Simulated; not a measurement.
# BeK4As2, PBE: a self-consistent calculation at fixed positions

Program: an electronic-structure code (development build), plane waves with its own PAW datasets. The cell is strained, with displaced atoms. It was generated, and needn't be a real material.

## Input

Lengths are in Å, energies in eV and positions fractional. Keys for the starting density, mixing and convergence are left out.

```yaml
crystal:
  lattice:
    - [2.821785, 4.919806, -0.006724]
    - [-2.801738, 4.908232, 0.038554]
    - [-0.075229, -3.248188, 8.500746]
  atoms:
    - { symbol: Be, position: [0.991335, 0.006603, 0.009588] }
    - { symbol: K, position: [0.384255, 0.371292, 0.133074] }
    - { symbol: K, position: [0.618544, 0.614168, 0.874077] }
    - { symbol: As, position: [0.080346, 0.083579, 0.239569] }
    - { symbol: As, position: [0.954271, 0.897921, 0.774497] }
    - { symbol: K, position: [0.210723, 0.21085, 0.629049] }
    - { symbol: K, position: [0.786079, 0.801191, 0.376712] }
kpoints:
  mp_grid: { grid: [4, 4, 2], shift: [0.5, 0.0, 0.0] }
magnetization:
  spin_polarized: false
scf:
  occupations: { method: fermi_dirac, width: 0.0167 }
  lower_state_search: "off"
hamiltonian:
  pseudopotentials: { kind: paw }
  xc: pbe
basis:
  ecutwfc: 420
```

## Result

- Free energy: -15958.9127 eV per cell, -2279.8447 eV per atom (its zero depends on the PAW datasets)
- Energy extrapolated to zero smearing: -15958.9127 eV per cell
- Valence electrons: 68
- k-points at the start of the run: 16
- Spin: not polarised

Electrons near each atom are the smooth valence density's integral over a sphere (radii in Å: Be 1.31, K 1.40, As 1.40). The spheres may overlap, only waves up to 11 Å⁻¹ are summed, and the values aren't ionic charges.

| Atom | Electrons |
|---|---|
| Be 1 | 2.34 |
| K 2 | 7.84 |
| K 3 | 7.85 |
| As 4 | 14.17 |
| As 5 | 14.13 |
| K 6 | 7.84 |
| K 7 | 7.83 |

Long-wave Fourier components of the smooth valence density, as its integral over the cell times exp(-iG·r), in electrons:

| h k l | d, Å | Re | Im |
|---|---|---|---|
| 0 0 1 | 8.510 | 4.66 | -0.28 |
| 1 1 -1 | 4.819 | 18.4 | -0.63 |
| 0 1 0 | 4.801 | 16.7 | 0.60 |
| 1 0 0 | 4.793 | 18.0 | -2.39 |
| 1 1 0 | 4.596 | 4.63 | -0.35 |
| 1 0 -1 | 4.582 | 1.67 | -0.99 |
| 0 1 -1 | 4.526 | 5.54 | 1.90 |
| 0 0 2 | 4.255 | -24.0 | 2.05 |
| 0 1 1 | 3.905 | -16.2 | -0.86 |
| 1 1 -2 | 3.881 | -13.6 | -1.15 |
| 1 0 1 | 3.861 | -11.4 | 1.30 |
| 1 1 1 | 3.552 | 3.78 | 1.18 |
| 1 0 -2 | 3.551 | 1.86 | 1.30 |
| 0 1 -2 | 3.495 | 4.73 | -1.43 |

This state isn't known to be the ground state.
